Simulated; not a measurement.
# H6FeRu2, a composed functional: a self-consistent calculation at fixed positions

Program: an electronic-structure code (development build), plane waves with its own PAW datasets. The cell is a known structure type with other elements put in, at an estimated volume. It was generated, and needn't be a real material.

## Input

Lengths are in Å, energies in eV and positions fractional. Keys for the starting density, mixing and convergence are left out.

```yaml
crystal:
  lattice:
    - [0.0, 3.153785, 3.153785]
    - [3.153785, 0.0, 3.153785]
    - [3.153785, 3.153785, 0.0]
  atoms:
    - { symbol: H, position: [0.758, 0.242, 0.242] }
    - { symbol: H, position: [0.242, 0.758, 0.242] }
    - { symbol: H, position: [0.242, 0.758, 0.758] }
    - { symbol: H, position: [0.758, 0.242, 0.758] }
    - { symbol: H, position: [0.242, 0.242, 0.758] }
    - { symbol: H, position: [0.758, 0.758, 0.242] }
    - { symbol: Fe, position: [0.0, 0.0, 0.0] }
    - { symbol: Ru, position: [0.25, 0.25, 0.25] }
    - { symbol: Ru, position: [0.75, 0.75, 0.75] }
kpoints:
  mp_grid: { grid: [5, 5, 5], shift: [0.0, 0.0, 0.0] }
magnetization:
  spin_polarized: false
scf:
  occupations: { method: cold, width: 0.1646 }
  lower_state_search: "off"
hamiltonian:
  pseudopotentials: { kind: paw }
  xc: { exchange: r2scan, correlation: pbe }
basis:
  ecutwfc: 500
```

## Result

- Free energy: -16357.5293 eV per cell, -1817.5033 eV per atom (its zero depends on the PAW datasets)
- Energy extrapolated to zero smearing: -16357.5154 eV per cell
- Valence electrons: 54
- k-points at the start of the run: 10
- Spin: not polarised

Electrons near each atom are the smooth valence density's integral over a sphere (radii in Å: H 0.66, Fe 1.40, Ru 1.40). The spheres may overlap, only waves up to 11 Å⁻¹ are summed, and the values aren't ionic charges.

| Atom | Electrons |
|---|---|
| H 1 | 0.69 |
| H 2 | 0.69 |
| H 3 | 0.69 |
| H 4 | 0.69 |
| H 5 | 0.69 |
| H 6 | 0.69 |
| Fe 7 | 17.22 |
| Ru 8 | 14.86 |
| Ru 9 | 14.86 |

Long-wave Fourier components of the smooth valence density, as its integral over the cell times exp(-iG·r), in electrons:

| h k l | d, Å | Re | Im |
|---|---|---|---|
| 0 1 0 | 3.642 | 12.9 | 0.00 |
| 1 0 0 | 3.642 | 12.9 | 0.00 |
| 0 0 1 | 3.642 | 12.9 | 0.00 |
| 1 1 1 | 3.642 | 12.9 | 0.00 |
| 0 1 1 | 3.154 | -6.92 | 0.00 |
| 1 0 1 | 3.154 | -6.92 | 0.00 |
| 1 1 0 | 3.154 | -6.92 | 0.00 |
| 1 -1 0 | 2.230 | 22.0 | 0.00 |
| 0 1 -1 | 2.230 | 22.0 | 0.00 |
| 1 0 -1 | 2.230 | 22.0 | 0.00 |
| 1 1 2 | 2.230 | 22.0 | 0.00 |
| 1 2 1 | 2.230 | 22.0 | 0.00 |
| 2 1 1 | 2.230 | 22.0 | 0.00 |
| 0 1 2 | 1.902 | 7.85 | 0.00 |

This state isn't known to be the ground state.
